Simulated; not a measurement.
# Hg3Sr3O6, PBE: a self-consistent calculation at fixed positions

Program: an electronic-structure code (development build), plane waves with its own PAW datasets. The cell is a known structure type with other elements put in, at an estimated volume, with no exact symmetry. It was generated, and needn't be a real material.

## Input

Lengths are in Å, energies in eV and positions fractional. Keys for the starting density, mixing and convergence are left out.

```yaml
crystal:
  lattice:
    - [3.81437531, 0.00312108, -0.02323849]
    - [-1.90448444, 3.34908124, 0.01075714]
    - [-0.11512886, -0.00493284, 19.09848288]
  atoms:
    - { symbol: Hg, position: [0.396769, 0.993823, 0.681311] }
    - { symbol: Hg, position: [0.007738, 0.448794, 0.319313] }
    - { symbol: Hg, position: [0.522353, 0.611827, 0.002744] }
    - { symbol: Sr, position: [0.362434, 0.007911, 0.161491] }
    - { symbol: Sr, position: [0.070411, 0.388804, 0.843058] }
    - { symbol: Sr, position: [0.65446, 0.667357, 0.506652] }
    - { symbol: O, position: [0.679435, 0.621626, 0.095295] }
    - { symbol: O, position: [0.39718, 0.036889, 0.773752] }
    - { symbol: O, position: [0.032744, 0.399823, 0.437007] }
    - { symbol: O, position: [0.634588, 0.687295, 0.894936] }
    - { symbol: O, position: [0.978925, 0.411572, 0.231508] }
    - { symbol: O, position: [0.385131, 0.966016, 0.579821] }
kpoints:
  mp_grid: { grid: [5, 5, 1], shift: [0.0, 0.0, 0.0] }
magnetization:
  spin_polarized: false
scf:
  occupations: { method: cold, width: 0.2168 }
hamiltonian:
  pseudopotentials: { kind: paw }
  xc: pbe
basis:
  ecutwfc: 420
```

## Result

- Free energy: -55478.7611 eV per cell, -4623.2301 eV per atom (its zero depends on the PAW datasets)
- Energy extrapolated to zero smearing: -55478.7862 eV per cell
- Valence electrons: 126
- k-points at the start of the run: 13
- Spin: not polarised

Electrons near each atom are the smooth valence density's integral over a sphere (radii in Å: Hg 1.40, Sr 1.40, O 0.95). The spheres may overlap, only waves up to 11 Å⁻¹ are summed, and the values aren't ionic charges.

| Atom | Electrons |
|---|---|
| Hg 1 | 19.25 |
| Hg 2 | 19.27 |
| Hg 3 | 18.91 |
| Sr 4 | 8.11 |
| Sr 5 | 8.24 |
| Sr 6 | 8.09 |
| O 7 | 5.72 |
| O 8 | 5.80 |
| O 9 | 5.52 |
| O 10 | 5.63 |
| O 11 | 5.94 |
| O 12 | 5.66 |

Long-wave Fourier components of the smooth valence density, as the integral over the cell of the density times exp(-iG·r), in electrons:

| h k l | d, Å | Re | Im |
|---|---|---|---|
| 0 0 1 | 19.097 | 4.33 | 0.86 |
| 0 0 2 | 9.549 | -4.50 | -1.20 |
| 0 0 3 | 6.366 | 17.2 | 0.81 |
| 0 0 4 | 4.774 | 6.76 | -2.90 |
| 0 0 5 | 3.820 | -9.53 | -3.81 |
| 0 1 0 | 3.351 | -15.0 | 8.25 |
| 1 0 0 | 3.317 | -15.4 | -7.26 |
| 1 -1 0 | 3.312 | -18.2 | 4.70 |
| 0 1 -1 | 3.300 | -6.40 | -18.1 |
| 0 1 1 | 3.300 | -17.6 | 40.4 |
| 1 0 -1 | 3.274 | -25.9 | 35.2 |
| 1 -1 -1 | 3.269 | 15.8 | 3.56 |
| 1 0 1 | 3.262 | -6.04 | -19.9 |
| 1 -1 1 | 3.258 | 35.9 | 9.53 |

This state isn't known to be the ground state.
